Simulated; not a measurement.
# C6H6, PBE0: a self-consistent calculation at fixed positions

Program: an electronic-structure code (development build), plane waves with its own PAW datasets. The system is an isolated atom, molecule or cluster in a periodic box.

## Input

Lengths are in Å, energies in eV and positions fractional. Keys for the starting density, mixing and convergence are left out.

```yaml
crystal:
  lattice:
    - [10.756858, 0.0, 0.0]
    - [0.0, 12.398748, 0.0]
    - [0.0, 0.0, 12.036851]
  atoms:
    - { symbol: C, position: [0.490662084, 0.599513362, 0.546830065] }
    - { symbol: C, position: [0.56427003, 0.515196251, 0.594685221] }
    - { symbol: C, position: [0.571869931, 0.418916787, 0.542263446] }
    - { symbol: C, position: [0.501541648, 0.399681798, 0.448809664] }
    - { symbol: C, position: [0.429821243, 0.472140036, 0.397033184] }
    - { symbol: C, position: [0.420865451, 0.575742583, 0.446546729] }
    - { symbol: H, position: [0.482273988, 0.676054555, 0.586506055] }
    - { symbol: H, position: [0.615381948, 0.531726398, 0.666314888] }
    - { symbol: H, position: [0.626608608, 0.357287316, 0.577034987] }
    - { symbol: H, position: [0.50550851, 0.323945445, 0.410783197] }
    - { symbol: H, position: [0.381153082, 0.46119, 0.333685112] }
    - { symbol: H, position: [0.373391392, 0.642603431, 0.41845169] }
kpoints:
  mp_grid: { grid: [1, 1, 1], shift: [0, 0, 0] }
magnetization:
  spin_polarized: false
scf:
  occupations: { method: fermi_dirac }
hamiltonian:
  pseudopotentials: { kind: paw }
  xc: pbe0
basis:
  ecutwfc: 420
```

## Result

- Free energy: -1600.7748 eV per cell, -133.3979 eV per atom (its zero depends on the PAW datasets)
- Valence electrons: 30
- k-points at the start of the run: 1
- Spin: not polarised

Electrons near each atom are the smooth valence density's integral over a sphere (radii in Å: C 1.06, H 0.66). The spheres may overlap, only waves up to 11 Å⁻¹ are summed, and the values aren't ionic charges.

| Atom | Electrons |
|---|---|
| C 1 | 4.55 |
| C 2 | 4.76 |
| C 3 | 4.85 |
| C 4 | 4.89 |
| C 5 | 4.93 |
| C 6 | 4.61 |
| H 7 | 0.91 |
| H 8 | 0.94 |
| H 9 | 0.93 |
| H 10 | 0.94 |
| H 11 | 1.10 |
| H 12 | 0.96 |

Long-wave Fourier components of the smooth valence density, as its integral over the cell times exp(-iG·r), in electrons:

| h k l | d, Å | Re | Im |
|---|---|---|---|
| 0 1 0 | 12.399 | -24.8 | -0.48 |
| 0 0 1 | 12.037 | -25.4 | -0.57 |
| 1 0 0 | 10.757 | -26.2 | -0.56 |
| 0 1 1 | 8.636 | 19.5 | 0.85 |
| 0 1 -1 | 8.636 | 22.2 | -0.07 |
| 1 1 0 | 8.125 | 23.7 | 0.91 |
| 1 -1 0 | 8.125 | 19.4 | 0.01 |
| 1 0 1 | 8.021 | 18.1 | 0.83 |
| 1 0 -1 | 8.021 | 26.5 | -0.04 |
| 1 1 1 | 6.734 | -15.1 | -0.94 |
| 1 1 -1 | 6.734 | -25.6 | -0.44 |
| 1 -1 1 | 6.734 | -13.9 | -0.40 |
| 1 -1 -1 | 6.734 | -18.5 | 0.49 |
| 0 2 0 | 6.199 | 13.1 | 0.75 |

This state isn't known to be the ground state.
